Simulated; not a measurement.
# Tm2Ge4, PBE: a self-consistent calculation at fixed positions

Program: an electronic-structure code (development build), plane waves with its own PAW datasets. The cell is strained, with displaced atoms. It was generated, and needn't be a real material.

## Input

Lengths are in Å, energies in eV and positions fractional. Keys for the starting density, mixing and convergence are left out.

```yaml
crystal:
  lattice:
    - [3.910019, 0.046816, 0.032461]
    - [1.862952, -8.056966, 0.182174]
    - [-0.031352, 0.081508, -3.904711]
  atoms:
    - { symbol: Tm, position: [0.151533, 0.793344, 0.763808] }
    - { symbol: Tm, position: [0.919809, 0.221315, 0.217557] }
    - { symbol: Ge, position: [0.727642, 0.514752, 0.762631] }
    - { symbol: Ge, position: [0.213091, 0.506115, 0.230869] }
    - { symbol: Ge, position: [0.450616, 0.125576, 0.722323] }
    - { symbol: Ge, position: [0.530335, 0.879074, 0.25495] }
kpoints:
  mp_grid: { grid: [5, 3, 5], shift: [0.0, 0.0, 0.5] }
magnetization:
  spin_polarized: false
scf:
  occupations: { method: fermi_dirac }
  lower_state_search: "off"
hamiltonian:
  pseudopotentials: { kind: paw }
  xc: pbe
basis:
  ecutwfc: 420
```

## Result

- Free energy: -43004.6767 eV per cell, -7167.4461 eV per atom (its zero depends on the PAW datasets)
- Energy extrapolated to zero smearing: -43004.3245 eV per cell
- Valence electrons: 102
- k-points at the start of the run: 38
- Spin: not polarised

Electrons near each atom are the smooth valence density's integral over a sphere (radii in Å: Tm 1.40, Ge 1.40). The spheres may overlap, only waves up to 11 Å⁻¹ are summed, and the values aren't ionic charges.

| Atom | Electrons |
|---|---|
| Tm 1 | 21.11 |
| Tm 2 | 20.97 |
| Ge 3 | 12.90 |
| Ge 4 | 12.90 |
| Ge 5 | 12.96 |
| Ge 6 | 13.02 |

Long-wave Fourier components of the smooth valence density, as the integral over the cell of the density times exp(-iG·r), in electrons:

| h k l | d, Å | Re | Im |
|---|---|---|---|
| 0 1 0 | 8.073 | 2.23 | 1.01 |
| 0 2 0 | 4.037 | -10.1 | 0.10 |
| 0 0 1 | 3.902 | 5.15 | 0.21 |
| 1 0 0 | 3.820 | 5.74 | -7.05 |
| 1 1 0 | 3.779 | 7.48 | -8.80 |
| 0 1 -1 | 3.572 | 16.4 | -2.06 |
| 0 1 1 | 3.457 | -21.3 | 0.47 |
| 1 -1 0 | 3.199 | -26.2 | 1.94 |
| 1 2 0 | 3.127 | -14.9 | 3.78 |
| 0 2 -1 | 2.866 | -8.75 | 0.38 |
| 1 1 -1 | 2.751 | 12.0 | -8.79 |
| 0 2 1 | 2.749 | 4.21 | 1.04 |
| 1 0 -1 | 2.739 | -0.39 | 7.63 |
| 1 0 1 | 2.720 | 10.9 | -6.65 |

This state isn't known to be the ground state. Spin polarisation was switched off, and a magnetic state may lie much lower.
